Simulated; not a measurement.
# Si8Mg8O24, r2SCAN: a self-consistent calculation at fixed positions

Program: an electronic-structure code (development build), plane waves with its own PAW datasets. The cell is a slab in vacuum. It was generated, and needn't be a real material.

## Input

Lengths are in Å, energies in eV and positions fractional. Keys for the starting density, mixing and convergence are left out.

```yaml
crystal:
  lattice:
    - [5.463336, 0.0, 0.0]
    - [-2.413821, 4.111054, 0.0]
    - [0.0, 0.0, 26.766468]
  atoms:
    - { symbol: Si, position: [0.389686, 0.285933, 0.053834] }
    - { symbol: Si, position: [0.157614, 0.692926, 0.202655] }
    - { symbol: Si, position: [0.941145, 0.05974, 0.349536] }
    - { symbol: Si, position: [0.683997, 0.43026, 0.4992] }
    - { symbol: Si, position: [0.510897, 0.819061, 0.004462] }
    - { symbol: Si, position: [0.294049, 0.247031, 0.150356] }
    - { symbol: Si, position: [0.064279, 0.606864, 0.308576] }
    - { symbol: Si, position: [0.811266, 0.998978, 0.448251] }
    - { symbol: Mg, position: [0.954686, 0.552946, 0.078722] }
    - { symbol: Mg, position: [0.737674, 0.959279, 0.228493] }
    - { symbol: Mg, position: [0.48711, 0.356506, 0.379886] }
    - { symbol: Mg, position: [0.234487, 0.731008, 0.528932] }
    - { symbol: Mg, position: [0.723267, 0.966137, 0.12099] }
    - { symbol: Mg, position: [0.492384, 0.365669, 0.271162] }
    - { symbol: Mg, position: [0.247011, 0.749538, 0.423458] }
    - { symbol: Mg, position: [0.997946, 0.088801, 0.572685] }
    - { symbol: O, position: [0.705969, 0.614672, 0.02012] }
    - { symbol: O, position: [0.457823, 0.983831, 0.168536] }
    - { symbol: O, position: [0.209177, 0.376248, 0.322729] }
    - { symbol: O, position: [0.961237, 0.770771, 0.47333] }
    - { symbol: O, position: [0.557647, 0.515539, 0.110242] }
    - { symbol: O, position: [0.309718, 0.893121, 0.261059] }
    - { symbol: O, position: [0.069363, 0.26136, 0.409674] }
    - { symbol: O, position: [0.856686, 0.685773, 0.557888] }
    - { symbol: O, position: [0.635277, 0.102529, 0.056765] }
    - { symbol: O, position: [0.417385, 0.482002, 0.205052] }
    - { symbol: O, position: [0.122393, 0.801206, 0.358259] }
    - { symbol: O, position: [0.907202, 0.272363, 0.503779] }
    - { symbol: O, position: [0.213186, 0.524666, 0.033968] }
    - { symbol: O, position: [0.968123, 0.893384, 0.187517] }
    - { symbol: O, position: [0.755624, 0.322556, 0.337345] }
    - { symbol: O, position: [0.509413, 0.673732, 0.482633] }
    - { symbol: O, position: [0.143445, 0.049067, 0.095303] }
    - { symbol: O, position: [0.882512, 0.437821, 0.241398] }
    - { symbol: O, position: [0.645527, 0.81642, 0.388804] }
    - { symbol: O, position: [0.411678, 0.189445, 0.541676] }
    - { symbol: O, position: [0.049068, 0.413038, 0.149556] }
    - { symbol: O, position: [0.795011, 0.800212, 0.294098] }
    - { symbol: O, position: [0.547715, 0.213825, 0.441277] }
    - { symbol: O, position: [0.338119, 0.569064, 0.593544] }
kpoints:
  mp_grid: { grid: [4, 5, 1], shift: [0.5, 0.0, 0.0] }
magnetization:
  spin_polarized: false
scf:
  occupations: { method: fermi_dirac }
  lower_state_search: "off"
hamiltonian:
  pseudopotentials: { kind: paw }
  xc: r2scan
basis:
  ecutwfc: 500
```

## Result

- Free energy: -34205.4152 eV per cell, -855.1354 eV per atom (its zero depends on the PAW datasets)
- Energy extrapolated to zero smearing: -34205.2877 eV per cell
- Valence electrons: 256
- k-points at the start of the run: 10
- Spin: not polarised

Electrons near each atom are the smooth valence density's integral over a sphere (radii in Å: Si 1.40, Mg 1.40, O 0.95). The spheres may overlap, only waves up to 11 Å⁻¹ are summed, and the values aren't ionic charges.

| Atom | Electrons |
|---|---|
| Si 1 | 5.27 |
| Si 2 | 5.98 |
| Si 3 | 5.99 |
| Si 4 | 6.28 |
| Si 5 | 4.57 |
| Si 6 | 5.95 |
| Si 7 | 6.69 |
| Si 8 | 5.76 |
| Mg 9 | 9.68 |
| Mg 10 | 10.00 |
| Mg 11 | 10.09 |
| Mg 12 | 9.81 |
| Mg 13 | 9.97 |
| Mg 14 | 9.88 |
| Mg 15 | 9.74 |
| Mg 16 | 9.72 |
| O 17 | 5.78 |
| O 18 | 5.90 |
| O 19 | 6.06 |
| O 20 | 5.98 |
| O 21 | 5.99 |
| O 22 | 5.90 |
| O 23 | 5.98 |
| O 24 | 5.75 |
| O 25 | 5.87 |
| O 26 | 5.89 |
| O 27 | 6.03 |
| O 28 | 5.92 |
| O 29 | 5.88 |
| O 30 | 5.91 |
| O 31 | 5.93 |
| O 32 | 5.86 |
| O 33 | 6.02 |
| O 34 | 5.91 |
| O 35 | 5.95 |
| O 36 | 5.71 |
| O 37 | 5.89 |
| O 38 | 5.87 |
| O 39 | 5.88 |
| O 40 | 5.38 |

Long-wave Fourier components of the smooth valence density, as its integral over the cell times exp(-iG·r), in electrons:

| h k l | d, Å | Re | Im |
|---|---|---|---|
| 0 0 1 | 26.767 | -42.4 | -122 |
| 0 0 2 | 13.383 | 30.8 | -23.5 |
| 0 0 3 | 8.922 | -22.5 | -14.7 |
| 0 0 4 | 6.692 | 4.66 | -29.1 |
| 0 0 5 | 5.353 | 1.56 | 1.08 |
| 1 0 0 | 4.711 | -0.35 | 2.68 |
| 1 0 1 | 4.640 | 4.29 | 20.2 |
| 1 0 -1 | 4.640 | -13.8 | 8.42 |
| 0 0 6 | 4.461 | -20.2 | -22.7 |
| 1 0 2 | 4.444 | 8.09 | -15.1 |
| 1 0 -2 | 4.444 | 1.71 | 3.57 |
| 1 -1 0 | 4.388 | 3.69 | 3.21 |
| 1 -1 1 | 4.330 | -3.45 | 4.00 |
| 1 -1 -1 | 4.330 | 0.24 | 6.29 |

This state isn't known to be the ground state.
